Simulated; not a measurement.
# N2H8F2, BLYP: a self-consistent calculation at fixed positions

Program: an electronic-structure code (development build), plane waves with its own PAW datasets. The cell matches entry 2107259 of the Crystallography Open Database, at 0.977 times its volume per atom.

## Input

Lengths are in Å, energies in eV and positions fractional. Keys for the starting density, mixing and convergence are left out.

```yaml
crystal:
  lattice:
    - [4.402203, 0.0, 0.0]
    - [-2.201102, 3.812421, 0.0]
    - [0.0, 0.0, 7.103465]
  atoms:
    - { symbol: "N", position: [0.3333, 0.6667, 0.3735] }
    - { symbol: "N", position: [0.6666, 0.3333, 0.8735] }
    - { symbol: H, position: [0.3333, 0.6667, 0.2308] }
    - { symbol: H, position: [0.6666, 0.3333, 0.7308] }
    - { symbol: H, position: [0.4583, 0.5417, 0.4214] }
    - { symbol: H, position: [0.9166, 0.4583, 0.9214] }
    - { symbol: H, position: [0.4583, 0.9166, 0.4214] }
    - { symbol: H, position: [0.5417, 0.4583, 0.9214] }
    - { symbol: H, position: [0.0834, 0.5417, 0.4214] }
    - { symbol: H, position: [0.5417, 0.0834, 0.9214] }
    - { symbol: F, position: [0.3333, 0.6667, 0.0] }
    - { symbol: F, position: [0.6666, 0.3333, 0.5] }
kpoints:
  mp_grid: { grid: [5, 5, 3], shift: [0.0, 0.0, 0.0] }
magnetization:
  spin_polarized: false
scf:
  occupations: { method: fermi_dirac, width: 0.0324 }
  lower_state_search: "off"
hamiltonian:
  pseudopotentials: { kind: paw }
  xc: blyp
basis:
  ecutwfc: 420
```

## Result

- Free energy: -2524.3127 eV per cell, -210.3594 eV per atom (its zero depends on the PAW datasets)
- Energy extrapolated to zero smearing: -2524.3127 eV per cell
- Valence electrons: 32
- k-points at the start of the run: 24
- Spin: not polarised

Electrons near each atom are the smooth valence density's integral over a sphere (radii in Å: N 1.02, H 0.66, F 0.96). The spheres may overlap, only waves up to 11 Å⁻¹ are summed, and the values aren't ionic charges.

| Atom | Electrons |
|---|---|
| N 1 | 5.76 |
| N 2 | 5.76 |
| H 3 | 0.97 |
| H 4 | 0.97 |
| H 5 | 0.97 |
| H 6 | 0.97 |
| H 7 | 0.97 |
| H 8 | 0.97 |
| H 9 | 0.97 |
| H 10 | 0.97 |
| F 11 | 6.70 |
| F 12 | 6.70 |

Long-wave Fourier components of the smooth valence density, as its integral over the cell times exp(-iG·r), in electrons:

| h k l | d, Å | Re | Im |
|---|---|---|---|
| 0 1 0 | 3.812 | -12.2 | 0.00 |
| 1 -1 0 | 3.812 | -12.2 | 0.00 |
| 1 0 0 | 3.812 | -12.2 | 0.00 |
| 0 0 2 | 3.552 | 12.7 | 10.6 |
| 0 1 1 | 3.359 | 6.29 | 4.62 |
| 0 1 -1 | 3.359 | -6.29 | 4.62 |
| 1 -1 1 | 3.359 | 6.28 | 4.62 |
| 1 -1 -1 | 3.359 | -6.29 | 4.62 |
| 1 0 1 | 3.359 | -6.28 | -4.62 |
| 1 0 -1 | 3.359 | 6.29 | -4.62 |
| 0 1 2 | 2.599 | -5.08 | -3.88 |
| 0 1 -2 | 2.599 | -5.08 | 3.88 |
| 1 0 2 | 2.599 | -5.08 | -3.89 |
| 1 0 -2 | 2.599 | -5.08 | 3.88 |

This state isn't known to be the ground state.
